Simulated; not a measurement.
# PrCuGa3, r2SCAN: a self-consistent calculation at fixed positions

Program: an electronic-structure code (development build), plane waves with its own PAW datasets. The cell matches entry 4344613 of the Crystallography Open Database, at 0.985 times its volume per atom.

## Input

Lengths are in Å, energies in eV and positions fractional. Keys for the starting density, mixing and convergence are left out.

```yaml
crystal:
  lattice:
    - [-2.09407384, 2.09407384, 5.21826881]
    - [2.09407384, -2.09407384, 5.21826881]
    - [2.09407384, 2.09407384, -5.21826881]
  atoms:
    - { symbol: Pr, position: [0.1486, 0.1486, 0.0], spin: 2.0 }
    - { symbol: Cu, position: [0.51808, 0.51808, 0.0], spin: 1.0 }
    - { symbol: Ga, position: [0.89842, 0.39842, 0.5] }
    - { symbol: Ga, position: [0.39842, 0.89842, 0.5] }
    - { symbol: Ga, position: [0.7444, 0.7444, 0.0] }
kpoints:
  mp_grid: { grid: [5, 5, 6], shift: [0.0, 0.0, 0.0] }
magnetization:
  spin_polarized: true
scf:
  occupations: { method: fermi_dirac }
hamiltonian:
  pseudopotentials: { kind: paw }
  xc: r2scan
basis:
  ecutwfc: 500
```

## Result

- Free energy: -24953.6676 eV per cell, -4990.7335 eV per atom (its zero depends on the PAW datasets)
- Energy extrapolated to zero smearing: -24953.6273 eV per cell
- Valence electrons: 71
- k-points at the start of the run: 48
- Spin: collinear
- Total spin moment of the cell: about 2.2 μB

Electrons near each atom are the smooth valence density's integral over a sphere (radii in Å: Pr 1.40, Cu 1.40, Ga 1.40). The spheres may overlap, only waves up to 11 Å⁻¹ are summed, and the values aren't ionic charges. The spin moments are the program's own, from other spheres that don't overlap.

| Atom | Electrons | Spin moment, μB |
|---|---|---|
| Pr 1 | 10.39 | 2.15 |
| Cu 2 | 18.90 | -0.01 |
| Ga 3 | 12.22 | -0.01 |
| Ga 4 | 12.22 | -0.01 |
| Ga 5 | 12.36 | -0.01 |

Long-wave Fourier components of the smooth valence density, as its integral over the cell times exp(-iG·r), in electrons:

| h k l | d, Å | Re | Im |
|---|---|---|---|
| 1 1 -1 | 5.218 | 9.31 | 7.85 |
| 0 1 0 | 3.887 | -11.9 | 6.04 |
| 0 1 -1 | 3.887 | -11.9 | 6.04 |
| 1 0 0 | 3.887 | -11.9 | 6.04 |
| 1 0 -1 | 3.887 | -11.9 | 6.04 |
| 0 0 1 | 2.962 | 10.9 | 0.00 |
| 1 -1 0 | 2.962 | 10.9 | 0.00 |
| 1 2 -2 | 2.676 | -16.5 | -5.44 |
| 1 2 -1 | 2.676 | -16.5 | -5.44 |
| 2 1 -2 | 2.676 | -16.5 | -5.44 |
| 2 1 -1 | 2.676 | -16.5 | -5.44 |
| 2 2 -2 | 2.609 | 2.94 | 6.99 |
| 0 2 -1 | 2.576 | -1.27 | -23.7 |
| 1 1 0 | 2.576 | -1.27 | -23.7 |

This state isn't known to be the ground state. An open f shell has many self-consistent states, and a run often ends in a higher one.
